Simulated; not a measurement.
# Bi2In2TaLu3, r2SCAN: a self-consistent calculation at fixed positions

Program: an electronic-structure code (development build), plane waves with its own PAW datasets. The cell is a stack of two films. It was generated, and needn't be a real material.

## Input

Lengths are in Å, energies in eV and positions fractional. Keys for the starting density, mixing and convergence are left out.

```yaml
crystal:
  lattice:
    - [4.706465, 0.006955, 0.080222]
    - [-0.009715, -6.585837, -0.054603]
    - [0.118607, 0.057797, 6.864028]
  atoms:
    - { symbol: Bi, position: [0.123632, 0.680111, 0.345852] }
    - { symbol: Bi, position: [0.593744, 0.079648, 0.216585] }
    - { symbol: In, position: [0.611621, 0.501343, 0.122197] }
    - { symbol: In, position: [0.119217, 0.259199, 0.414691] }
    - { symbol: Ta, position: [0.099702, 0.36799, 0.869793] }
    - { symbol: Lu, position: [0.091281, 0.857152, 0.890259] }
    - { symbol: Lu, position: [0.537527, 0.5443, 0.675541] }
    - { symbol: Lu, position: [0.623684, 0.078519, 0.649119] }
kpoints:
  mp_grid: { grid: [4, 3, 3], shift: [0.5, 0.5, 0.5] }
magnetization:
  spin_polarized: false
scf:
  occupations: { method: cold, width: 0.0352 }
  lower_state_search: "off"
hamiltonian:
  pseudopotentials: { kind: paw }
  xc: r2scan
basis:
  ecutwfc: 500
```

## Result

- Free energy: -90218.6865 eV per cell, -11277.3358 eV per atom (its zero depends on the PAW datasets)
- Energy extrapolated to zero smearing: -90218.6858 eV per cell
- Valence electrons: 144
- k-points at the start of the run: 18
- Spin: not polarised

Electrons near each atom are the smooth valence density's integral over a sphere (radii in Å: Bi 1.40, In 1.40, Ta 1.40, Lu 1.40). The spheres may overlap, only waves up to 11 Å⁻¹ are summed, and the values aren't ionic charges.

| Atom | Electrons |
|---|---|
| Bi 1 | 12.95 |
| Bi 2 | 12.98 |
| In 3 | 11.54 |
| In 4 | 11.59 |
| Ta 5 | 11.04 |
| Lu 6 | 22.78 |
| Lu 7 | 23.03 |
| Lu 8 | 22.92 |

Long-wave Fourier components of the smooth valence density, as its integral over the cell times exp(-iG·r), in electrons:

| h k l | d, Å | Re | Im |
|---|---|---|---|
| 0 0 1 | 6.860 | -4.83 | 24.4 |
| 0 1 0 | 6.585 | -1.46 | -0.76 |
| 0 1 -1 | 4.791 | 5.98 | 11.1 |
| 0 1 1 | 4.712 | -2.57 | 14.8 |
| 1 0 0 | 4.704 | -11.6 | 0.54 |
| 1 0 1 | 3.943 | 13.4 | -16.0 |
| 1 -1 0 | 3.833 | -4.64 | -6.09 |
| 1 1 0 | 3.823 | 20.4 | 19.4 |
| 1 0 -1 | 3.819 | 21.4 | 2.25 |
| 0 0 2 | 3.430 | -20.9 | -3.00 |
| 1 -1 1 | 3.401 | 5.04 | -8.69 |
| 1 1 1 | 3.366 | 10.9 | 11.0 |
| 1 1 -1 | 3.314 | 12.3 | -20.5 |
| 1 -1 -1 | 3.293 | 6.60 | -30.6 |

This state isn't known to be the ground state.
